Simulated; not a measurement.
# Ru3Dy, r2SCAN: a self-consistent calculation at fixed positions

Program: an electronic-structure code (development build), plane waves with its own PAW datasets. The cell is a known structure type with other elements put in, at an estimated volume. It was generated, and needn't be a real material.

## Input

Lengths are in Å, energies in eV and positions fractional. Keys for the starting density, mixing and convergence are left out.

```yaml
crystal:
  lattice:
    - [4.01095658, 0.0, 0.0]
    - [0.0, 4.01095658, 0.0]
    - [0.0, 0.0, 4.01095658]
  atoms:
    - { symbol: Ru, position: [0.0, 0.5, 0.5] }
    - { symbol: Ru, position: [0.5, 0.0, 0.5] }
    - { symbol: Ru, position: [0.5, 0.5, 0.0] }
    - { symbol: Dy, position: [0.0, 0.0, 0.0] }
kpoints:
  mp_grid: { grid: [5, 5, 5], shift: [0.5, 0.5, 0.5] }
magnetization:
  spin_polarized: false
scf:
  occupations: { method: fermi_dirac, width: 0.0121 }
  lower_state_search: standard
hamiltonian:
  pseudopotentials: { kind: paw }
  xc: r2scan
basis:
  ecutwfc: 500
```

## Result

- Free energy: -28284.9009 eV per cell, -7071.2252 eV per atom (its zero depends on the PAW datasets)
- Energy extrapolated to zero smearing: -28284.8995 eV per cell
- Valence electrons: 68
- k-points at the start of the run: 63 (the crystal's symmetry wasn't imposed)
- Spin: not polarised

Electrons near each atom are the smooth valence density's integral over a sphere (radii in Å: Ru 1.40, Dy 1.40). The spheres may overlap, only waves up to 11 Å⁻¹ are summed, and the values aren't ionic charges.

| Atom | Electrons |
|---|---|
| Ru 1 | 15.19 |
| Ru 2 | 15.19 |
| Ru 3 | 15.19 |
| Dy 4 | 18.25 |

Long-wave Fourier components of the smooth valence density, as its integral over the cell times exp(-iG·r), in electrons:

| h k l | d, Å | Re | Im |
|---|---|---|---|
| 0 0 1 | 4.011 | 3.14 | 0.00 |
| 0 1 0 | 4.011 | 3.14 | 0.00 |
| 1 0 0 | 4.011 | 3.14 | 0.00 |
| 0 1 1 | 2.836 | 2.90 | 0.00 |
| 0 1 -1 | 2.836 | 2.90 | 0.00 |
| 1 0 1 | 2.836 | 2.90 | 0.00 |
| 1 0 -1 | 2.836 | 2.90 | 0.00 |
| 1 1 0 | 2.836 | 2.90 | 0.00 |
| 1 -1 0 | 2.836 | 2.90 | 0.00 |
| 1 1 1 | 2.316 | 31.6 | 0.00 |
| 1 1 -1 | 2.316 | 31.6 | 0.00 |
| 1 -1 1 | 2.316 | 31.6 | 0.00 |
| 1 -1 -1 | 2.316 | 31.6 | 0.00 |
| 0 0 2 | 2.006 | 25.9 | 0.00 |

This state isn't known to be the ground state.
